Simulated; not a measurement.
# Pd4La4, a composed functional: a self-consistent calculation at fixed positions

Program: an electronic-structure code (development build), plane waves with its own PAW datasets. The cell is a known structure type with other elements put in, at an estimated volume. It was generated, and needn't be a real material.

## Input

Lengths are in Å, energies in eV and positions fractional. Keys for the starting density, mixing and convergence are left out.

```yaml
crystal:
  lattice:
    - [6.38346001, 0.0, 0.0]
    - [0.0, 4.12653511, 0.0]
    - [0.0, 0.0, 6.79086772]
  atoms:
    - { symbol: Pd, position: [0.9995, 0.25, 0.1908] }
    - { symbol: Pd, position: [0.5005, 0.75, 0.6908] }
    - { symbol: Pd, position: [0.4995, 0.25, 0.3092] }
    - { symbol: Pd, position: [0.0005, 0.75, 0.8092] }
    - { symbol: La, position: [0.185, 0.25, 0.59] }
    - { symbol: La, position: [0.315, 0.75, 0.09] }
    - { symbol: La, position: [0.685, 0.25, 0.91] }
    - { symbol: La, position: [0.815, 0.75, 0.41] }
kpoints:
  mp_grid: { grid: [3, 4, 3], shift: [0.0, 0.0, 0.5] }
magnetization:
  spin_polarized: false
scf:
  occupations: { method: fermi_dirac, width: 0.0797 }
  lower_state_search: "off"
hamiltonian:
  pseudopotentials: { kind: paw }
  xc: { exchange: rpw86, correlation: pbe }
basis:
  ecutwfc: 420
```

## Result

- Free energy: -53301.3750 eV per cell, -6662.6719 eV per atom (its zero depends on the PAW datasets)
- Energy extrapolated to zero smearing: -53301.3023 eV per cell
- Valence electrons: 116
- k-points at the start of the run: 12
- Spin: not polarised

Electrons near each atom are the smooth valence density's integral over a sphere (radii in Å: Pd 1.40, La 1.40). The spheres may overlap, only waves up to 11 Å⁻¹ are summed, and the values aren't ionic charges.

| Atom | Electrons |
|---|---|
| Pd 1 | 17.52 |
| Pd 2 | 17.52 |
| Pd 3 | 17.52 |
| Pd 4 | 17.52 |
| La 5 | 8.47 |
| La 6 | 8.47 |
| La 7 | 8.47 |
| La 8 | 8.47 |

Long-wave Fourier components of the smooth valence density, as the integral over the cell of the density times exp(-iG·r), in electrons:

| h k l | d, Å | Re | Im |
|---|---|---|---|
| 1 0 1 | 4.651 | 12.4 | 0.00 |
| 1 0 -1 | 4.651 | 12.4 | 0.00 |
| 0 1 1 | 3.526 | -37.8 | 0.00 |
| 0 1 -1 | 3.526 | 37.8 | 0.00 |
| 0 0 2 | 3.395 | -29.4 | 0.00 |
| 2 0 0 | 3.192 | 36.8 | 0.00 |
| 1 1 1 | 3.087 | 13.2 | 0.00 |
| 1 1 -1 | 3.087 | 13.2 | 0.00 |
| 1 -1 1 | 3.087 | -13.2 | 0.00 |
| 1 -1 -1 | 3.087 | -13.2 | 0.00 |
| 1 0 2 | 2.998 | -13.3 | 0.00 |
| 1 0 -2 | 2.998 | 13.3 | 0.00 |
| 2 0 1 | 2.889 | 6.20 | 0.00 |
| 2 0 -1 | 2.889 | -6.20 | 0.00 |

This state isn't known to be the ground state.
